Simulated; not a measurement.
# Sn4CaBaO8, r2SCAN: a self-consistent calculation at fixed positions

Program: an electronic-structure code (development build), plane waves with its own PAW datasets. The cell is a known structure type with other elements put in, at an estimated volume. It was generated, and needn't be a real material.

## Input

Lengths are in Å, energies in eV and positions fractional. Keys for the starting density, mixing and convergence are left out.

```yaml
crystal:
  lattice:
    - [0.0, 0.0, 5.436273]
    - [4.346859, -4.849774, 2.718136]
    - [4.346859, 4.849774, -2.718136]
  atoms:
    - { symbol: Sn, position: [0.6284, 0.1244, 0.4588] }
    - { symbol: Sn, position: [0.294, 0.8756, 0.5412] }
    - { symbol: Sn, position: [0.6284, 0.5412, 0.8756] }
    - { symbol: Sn, position: [0.294, 0.4588, 0.1244] }
    - { symbol: Ca, position: [0.9339, 0.5, 0.5] }
    - { symbol: Ba, position: [0.0, 0.0, 0.0] }
    - { symbol: O, position: [0.2746, 0.1245, 0.4633] }
    - { symbol: O, position: [0.9358, 0.8755, 0.5367] }
    - { symbol: O, position: [0.2746, 0.5367, 0.8755] }
    - { symbol: O, position: [0.9358, 0.4633, 0.1245] }
    - { symbol: O, position: [0.4086, 0.6704, 0.3296] }
    - { symbol: O, position: [0.7494, 0.3296, 0.6704] }
    - { symbol: O, position: [0.581, 0.1872, 0.1872] }
    - { symbol: O, position: [0.581, 0.8128, 0.8128] }
kpoints:
  mp_grid: { grid: [4, 3, 3], shift: [0.5, 0.0, 0.0] }
magnetization:
  spin_polarized: false
scf:
  occupations: { method: fermi_dirac, width: 0.018 }
  lower_state_search: "off"
hamiltonian:
  pseudopotentials: { kind: paw }
  xc: r2scan
basis:
  ecutwfc: 500
```

## Result

- Free energy: -36489.7361 eV per cell, -2606.4097 eV per atom (its zero depends on the PAW datasets)
- Energy extrapolated to zero smearing: -36489.7318 eV per cell
- Valence electrons: 124
- k-points at the start of the run: 12
- Spin: not polarised

Electrons near each atom are the smooth valence density's integral over a sphere (radii in Å: Sn 1.40, Ca 1.40, Ba 1.40, O 0.95). The spheres may overlap, only waves up to 11 Å⁻¹ are summed, and the values aren't ionic charges.

| Atom | Electrons |
|---|---|
| Sn 1 | 13.13 |
| Sn 2 | 13.13 |
| Sn 3 | 13.13 |
| Sn 4 | 13.13 |
| Ca 5 | 8.31 |
| Ba 6 | 7.31 |
| O 7 | 5.82 |
| O 8 | 5.82 |
| O 9 | 5.82 |
| O 10 | 5.82 |
| O 11 | 5.84 |
| O 12 | 5.84 |
| O 13 | 5.77 |
| O 14 | 5.77 |

Long-wave Fourier components of the smooth valence density, as its integral over the cell times exp(-iG·r), in electrons:

| h k l | d, Å | Re | Im |
|---|---|---|---|
| 0 0 1 | 6.474 | -11.2 | 0.00 |
| 0 1 0 | 6.474 | -11.2 | 0.00 |
| 0 1 -1 | 4.850 | -14.7 | 0.00 |
| 1 0 0 | 4.742 | -13.6 | -0.83 |
| 1 1 -1 | 4.742 | -13.6 | -0.83 |
| 1 0 -1 | 4.609 | 11.0 | 0.17 |
| 1 1 0 | 4.609 | 11.0 | 0.17 |
| 0 1 1 | 4.347 | -38.0 | 0.00 |
| 1 0 1 | 3.341 | -11.5 | -0.92 |
| 1 1 -2 | 3.341 | -11.5 | -0.92 |
| 1 -1 0 | 3.341 | -11.5 | -0.92 |
| 1 2 -1 | 3.341 | -11.5 | -0.92 |
| 0 0 2 | 3.237 | 21.5 | 0.00 |
| 0 2 0 | 3.237 | 21.5 | 0.00 |

This state isn't known to be the ground state.
